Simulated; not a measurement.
# RbP, RPBE: a self-consistent calculation at fixed positions

Program: an electronic-structure code (development build), plane waves with its own PAW datasets. The cell is a known structure type with other elements put in, at an estimated volume. It was generated, and needn't be a real material.

## Input

Lengths are in Å, energies in eV and positions fractional. Keys for the starting density, mixing and convergence are left out.

```yaml
crystal:
  lattice:
    - [0.0, 3.069953, 3.069953]
    - [3.069953, 0.0, 3.069953]
    - [3.069953, 3.069953, 0.0]
  atoms:
    - { symbol: Rb, position: [0.0, 0.0, 0.0] }
    - { symbol: P, position: [0.25, 0.25, 0.25] }
kpoints:
  mp_grid: { grid: [5, 5, 5], shift: [0.0, 0.0, 0.0] }
magnetization:
  spin_polarized: false
scf:
  occupations: { method: fermi_dirac, width: 0.0731 }
  lower_state_search: "off"
hamiltonian:
  pseudopotentials: { kind: paw }
  xc: rpbe
basis:
  ecutwfc: 420
```

## Result

- Free energy: -4028.9094 eV per cell, -2014.4547 eV per atom (its zero depends on the PAW datasets)
- Energy extrapolated to zero smearing: -4028.8729 eV per cell
- Valence electrons: 14
- k-points at the start of the run: 10
- Spin: not polarised

Electrons near each atom are the smooth valence density's integral over a sphere (radii in Å: Rb 1.40, P 1.39). The spheres may overlap, only waves up to 11 Å⁻¹ are summed, and the values aren't ionic charges.

| Atom | Electrons |
|---|---|
| Rb 1 | 7.72 |
| P 2 | 4.32 |

Long-wave Fourier components of the smooth valence density, as its integral over the cell times exp(-iG·r), in electrons:

| h k l | d, Å | Re | Im |
|---|---|---|---|
| 0 0 1 | 3.545 | 4.98 | -2.47 |
| 0 1 0 | 3.545 | 4.98 | -2.47 |
| 1 0 0 | 3.545 | 4.98 | -2.47 |
| 1 1 1 | 3.545 | 4.98 | 2.47 |
| 0 1 1 | 3.070 | 2.45 | 0.00 |
| 1 0 1 | 3.070 | 2.45 | 0.00 |
| 1 1 0 | 3.070 | 2.45 | 0.00 |
| 1 2 1 | 2.171 | 2.86 | 0.00 |
| 2 1 1 | 2.171 | 2.86 | 0.00 |
| 0 1 -1 | 2.171 | 2.86 | 0.00 |
| 1 0 -1 | 2.171 | 2.86 | 0.00 |
| 1 1 2 | 2.171 | 2.86 | 0.00 |
| 1 -1 0 | 2.171 | 2.86 | 0.00 |
| 0 1 2 | 1.851 | 1.41 | 0.13 |

This state isn't known to be the ground state.
